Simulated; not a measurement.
# Nd2Lu2S6, PBE +U: a self-consistent calculation at fixed positions

Program: an electronic-structure code (development build), plane waves with its own PAW datasets. The cell is a known structure type with other elements put in, at an estimated volume. It was generated, and needn't be a real material.

## Input

Lengths are in Å, energies in eV and positions fractional. Keys for the starting density, mixing and convergence are left out.

```yaml
crystal:
  lattice:
    - [3.850087, 0.0, 0.0]
    - [1.925043, -6.265572, 0.0]
    - [0.0, 0.0, -9.501655]
  atoms:
    - { symbol: Nd, position: [0.74841, 0.50318, 0.75] }
    - { symbol: Nd, position: [0.25159, 0.49682, 0.25] }
    - { symbol: Lu, position: [0.0, 0.0, 0.0] }
    - { symbol: Lu, position: [0.0, 0.0, 0.5] }
    - { symbol: S, position: [0.35586, 0.28828, 0.93729] }
    - { symbol: S, position: [0.64414, 0.71172, 0.43729] }
    - { symbol: S, position: [0.64414, 0.71172, 0.06271] }
    - { symbol: S, position: [0.35586, 0.28828, 0.56271] }
    - { symbol: S, position: [0.08739, 0.82522, 0.75] }
    - { symbol: S, position: [0.91261, 0.17478, 0.25] }
kpoints:
  mp_grid: { grid: [5, 3, 2], shift: [0.5, 0.0, 0.0] }
magnetization:
  spin_polarized: false
scf:
  occupations: { method: fermi_dirac, width: 0.0254 }
hamiltonian:
  pseudopotentials: { kind: paw }
  xc: pbe
  hubbard:
    projectors: all-electron-ortho-atomic
    sites: [{ species: Nd, l: f, u: 4.88, j: 0.51 }]
basis:
  ecutwfc: 420
```

## Result

- Free energy: -49551.2728 eV per cell, -4955.1273 eV per atom (its zero depends on the PAW datasets)
- Energy extrapolated to zero smearing: -49551.2532 eV per cell
- Valence electrons: 114
- k-points at the start of the run: 16 (the crystal's symmetry wasn't imposed)
- Spin: not polarised

Electrons near each atom are the smooth valence density's integral over a sphere (radii in Å: Nd 1.40, Lu 1.40, S 1.32). The spheres may overlap, only waves up to 11 Å⁻¹ are summed, and the values aren't ionic charges.

| Atom | Electrons |
|---|---|
| Nd 1 | 11.43 |
| Nd 2 | 11.43 |
| Lu 3 | 22.89 |
| Lu 4 | 22.89 |
| S 5 | 5.39 |
| S 6 | 5.39 |
| S 7 | 5.39 |
| S 8 | 5.39 |
| S 9 | 5.48 |
| S 10 | 5.48 |

Eigenvalues of the Hubbard occupation matrices (for one spin):

- Nd 1 4f: 0.01 0.01 0.01 0.02 0.02 0.56 0.99
- Nd 2 4f: 0.01 0.01 0.01 0.02 0.02 0.56 0.99

Long-wave Fourier components of the smooth valence density, as its integral over the cell times exp(-iG·r), in electrons:

| h k l | d, Å | Re | Im |
|---|---|---|---|
| 0 1 0 | 6.266 | 22.0 | 0.00 |
| 0 1 1 | 5.231 | -1.81 | 0.00 |
| 0 1 -1 | 5.231 | 1.81 | 0.00 |
| 0 0 2 | 4.751 | 25.7 | 0.00 |
| 0 1 2 | 3.786 | 49.2 | 0.00 |
| 0 1 -2 | 3.786 | 49.2 | 0.00 |
| 1 0 0 | 3.680 | 35.0 | 0.00 |
| 1 1 0 | 3.680 | 35.0 | 0.00 |
| 1 0 1 | 3.432 | -7.67 | 0.00 |
| 1 0 -1 | 3.432 | 7.65 | 0.00 |
| 1 1 1 | 3.432 | 7.67 | 0.00 |
| 1 1 -1 | 3.432 | -7.65 | 0.00 |
| 0 2 0 | 3.133 | 35.3 | 0.00 |
| 0 2 1 | 2.975 | -5.61 | 0.00 |

A later search on this cell and these settings reached a lower state, so the state above isn't the ground state.
